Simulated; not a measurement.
# Sc2Ni2Mg3, r2SCAN: a self-consistent calculation at fixed positions

Program: an electronic-structure code (development build), plane waves with its own PAW datasets. The cell is a known structure type with other elements put in, at an estimated volume. It was generated, and needn't be a real material.

## Input

Lengths are in Å, energies in eV and positions fractional. Keys for the starting density, mixing and convergence are left out.

```yaml
crystal:
  lattice:
    - [3.780586, 0.0, 0.0]
    - [1.890293, -10.073359, 0.0]
    - [0.0, 0.0, -3.476052]
  atoms:
    - { symbol: Sc, position: [0.17641, 0.64718, 0.0] }
    - { symbol: Sc, position: [0.82359, 0.35282, 0.0] }
    - { symbol: Ni, position: [0.28698, 0.42604, 0.5] }
    - { symbol: Ni, position: [0.71302, 0.57396, 0.5] }
    - { symbol: Mg, position: [0.4198, 0.1604, 0.5] }
    - { symbol: Mg, position: [0.5802, 0.8396, 0.5] }
    - { symbol: Mg, position: [0.0, 0.0, 0.0] }
kpoints:
  mp_grid: { grid: [5, 2, 5], shift: [0.0, 0.5, 0.0] }
magnetization:
  spin_polarized: false
scf:
  occupations: { method: fermi_dirac, width: 0.0538 }
  lower_state_search: "off"
hamiltonian:
  pseudopotentials: { kind: paw }
  xc: r2scan
basis:
  ecutwfc: 500
```

## Result

- Free energy: -21752.8448 eV per cell, -3107.5493 eV per atom (its zero depends on the PAW datasets)
- Energy extrapolated to zero smearing: -21752.8240 eV per cell
- Valence electrons: 88
- k-points at the start of the run: 15
- Spin: not polarised

Electrons near each atom are the smooth valence density's integral over a sphere (radii in Å: Sc 1.40, Ni 1.38, Mg 1.40). The spheres may overlap, only waves up to 11 Å⁻¹ are summed, and the values aren't ionic charges.

| Atom | Electrons |
|---|---|
| Sc 1 | 9.52 |
| Sc 2 | 9.52 |
| Ni 3 | 17.79 |
| Ni 4 | 17.79 |
| Mg 5 | 8.96 |
| Mg 6 | 8.96 |
| Mg 7 | 8.94 |

Long-wave Fourier components of the smooth valence density, as its integral over the cell times exp(-iG·r), in electrons:

| h k l | d, Å | Re | Im |
|---|---|---|---|
| 0 1 0 | 10.073 | -24.0 | 0.00 |
| 0 2 0 | 5.037 | 15.8 | 0.00 |
| 1 0 0 | 3.716 | -6.15 | 0.00 |
| 1 1 0 | 3.716 | -6.15 | 0.00 |
| 0 0 1 | 3.476 | -22.7 | 0.00 |
| 0 3 0 | 3.358 | 0.49 | 0.00 |
| 1 2 0 | 3.294 | 11.6 | 0.00 |
| 1 -1 0 | 3.294 | 11.6 | 0.00 |
| 0 1 1 | 3.286 | 16.8 | 0.00 |
| 0 1 -1 | 3.286 | 16.8 | 0.00 |
| 0 2 1 | 2.861 | -6.23 | 0.00 |
| 0 2 -1 | 2.861 | -6.23 | 0.00 |
| 1 3 0 | 2.757 | 2.53 | 0.00 |
| 1 -2 0 | 2.757 | 2.54 | 0.00 |

This state isn't known to be the ground state.
